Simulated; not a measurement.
# Fe4Ho2, PBE: a self-consistent calculation at fixed positions

Program: an electronic-structure code (development build), plane waves with its own PAW datasets. The cell is strained, with displaced atoms. It was generated, and needn't be a real material.

## Input

Lengths are in Å, energies in eV and positions fractional. Keys for the starting density, mixing and convergence are left out.

```yaml
crystal:
  lattice:
    - [-0.000286, 3.618215, 3.618298]
    - [3.625243, -0.002051, 3.620064]
    - [3.62382, 3.618557, -0.000627]
  atoms:
    - { symbol: Fe, position: [0.61756, 0.63227, 0.629286] }
    - { symbol: Fe, position: [0.116355, 0.615678, 0.643268] }
    - { symbol: Fe, position: [0.637751, 0.633865, 0.108236] }
    - { symbol: Fe, position: [0.62318, 0.127408, 0.625298] }
    - { symbol: Ho, position: [0.002309, 0.994126, 0.002891] }
    - { symbol: Ho, position: [0.2469, 0.251476, 0.249534] }
kpoints:
  mp_grid: { grid: [4, 4, 4], shift: [0.0, 0.5, 0.5] }
magnetization:
  spin_polarized: false
scf:
  occupations: { method: fermi_dirac }
  lower_state_search: "off"
hamiltonian:
  pseudopotentials: { kind: paw }
  xc: pbe
basis:
  ecutwfc: 420
```

## Result

- Free energy: -40555.0455 eV per cell, -6759.1742 eV per atom (its zero depends on the PAW datasets)
- Energy extrapolated to zero smearing: -40554.3042 eV per cell
- Valence electrons: 106
- k-points at the start of the run: 32
- Spin: not polarised

Electrons near each atom are the smooth valence density's integral over a sphere (radii in Å: Fe 1.40, Ho 1.40). The spheres may overlap, only waves up to 11 Å⁻¹ are summed, and the values aren't ionic charges.

| Atom | Electrons |
|---|---|
| Fe 1 | 15.78 |
| Fe 2 | 15.79 |
| Fe 3 | 15.79 |
| Fe 4 | 15.77 |
| Ho 5 | 19.16 |
| Ho 6 | 19.15 |

Long-wave Fourier components of the smooth valence density, as its integral over the cell times exp(-iG·r), in electrons:

| h k l | d, Å | Re | Im |
|---|---|---|---|
| 0 1 0 | 4.183 | -2.36 | 3.33 |
| 0 0 1 | 4.181 | -0.09 | 4.54 |
| 1 0 0 | 4.181 | -1.43 | 2.96 |
| 1 1 1 | 4.180 | -2.83 | -2.31 |
| 0 1 1 | 3.625 | -2.05 | 0.42 |
| 1 1 0 | 3.619 | -3.08 | 0.22 |
| 1 0 1 | 3.619 | 0.82 | -0.87 |
| 1 -1 0 | 2.562 | 23.9 | 0.19 |
| 1 2 1 | 2.562 | 23.9 | 1.19 |
| 1 0 -1 | 2.561 | 24.3 | 1.32 |
| 1 1 2 | 2.561 | 23.9 | -1.50 |
| 0 1 -1 | 2.560 | 23.9 | 3.91 |
| 2 1 1 | 2.558 | 23.9 | -1.57 |
| 0 2 1 | 2.186 | 24.2 | 22.8 |

This state isn't known to be the ground state.
